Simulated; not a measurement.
# B4Ru2, r2SCAN: a self-consistent calculation at fixed positions

Program: an electronic-structure code (development build), plane waves with its own PAW datasets. The cell matches entry 1510818 of the Crystallography Open Database, at 1.030 times its volume per atom.

## Input

Lengths are in Å, energies in eV and positions fractional. Keys for the starting density, mixing and convergence are left out.

```yaml
crystal:
  lattice:
    - [4.6907654, 0.0, 0.0]
    - [0.0, 2.89322774, 0.0]
    - [0.0, 0.0, 4.08485383]
  atoms:
    - { symbol: B, position: [0.059, 0.25, 0.639] }
    - { symbol: B, position: [0.441, 0.25, 0.639] }
    - { symbol: B, position: [0.559, 0.75, 0.361] }
    - { symbol: B, position: [0.941, 0.75, 0.361] }
    - { symbol: Ru, position: [0.25, 0.25, 0.1508] }
    - { symbol: Ru, position: [0.75, 0.75, 0.8492] }
kpoints:
  mp_grid: { grid: [4, 6, 5], shift: [0.5, 0.0, 0.0] }
magnetization:
  spin_polarized: false
scf:
  occupations: { method: fermi_dirac }
  lower_state_search: "off"
hamiltonian:
  pseudopotentials: { kind: paw }
  xc: r2scan
basis:
  ecutwfc: 500
```

## Result

- Free energy: -12409.4469 eV per cell, -2068.2412 eV per atom (its zero depends on the PAW datasets)
- Energy extrapolated to zero smearing: -12409.4244 eV per cell
- Valence electrons: 44
- k-points at the start of the run: 24
- Spin: not polarised

Electrons near each atom are the smooth valence density's integral over a sphere (radii in Å: B 1.15, Ru 1.40). The spheres may overlap, only waves up to 11 Å⁻¹ are summed, and the values aren't ionic charges.

| Atom | Electrons |
|---|---|
| B 1 | 3.24 |
| B 2 | 3.24 |
| B 3 | 3.24 |
| B 4 | 3.24 |
| Ru 5 | 15.68 |
| Ru 6 | 15.68 |

Long-wave Fourier components of the smooth valence density, as its integral over the cell times exp(-iG·r), in electrons:

| h k l | d, Å | Re | Im |
|---|---|---|---|
| 0 0 1 | 4.085 | 8.97 | 0.00 |
| 1 0 1 | 3.080 | -14.5 | 0.00 |
| 1 0 -1 | 3.080 | 14.5 | 0.00 |
| 1 1 0 | 2.462 | -16.9 | 0.00 |
| 1 -1 0 | 2.462 | 16.9 | 0.00 |
| 0 1 1 | 2.361 | -9.43 | 0.00 |
| 0 1 -1 | 2.361 | 9.43 | 0.00 |
| 2 0 0 | 2.345 | -12.2 | 0.00 |
| 1 1 1 | 2.109 | -6.65 | 0.00 |
| 1 1 -1 | 2.109 | -6.65 | 0.00 |
| 1 -1 1 | 2.109 | 6.65 | 0.00 |
| 1 -1 -1 | 2.109 | 6.65 | 0.00 |
| 0 0 2 | 2.042 | -4.41 | 0.00 |
| 2 0 1 | 2.034 | -7.80 | 0.00 |

This state isn't known to be the ground state.
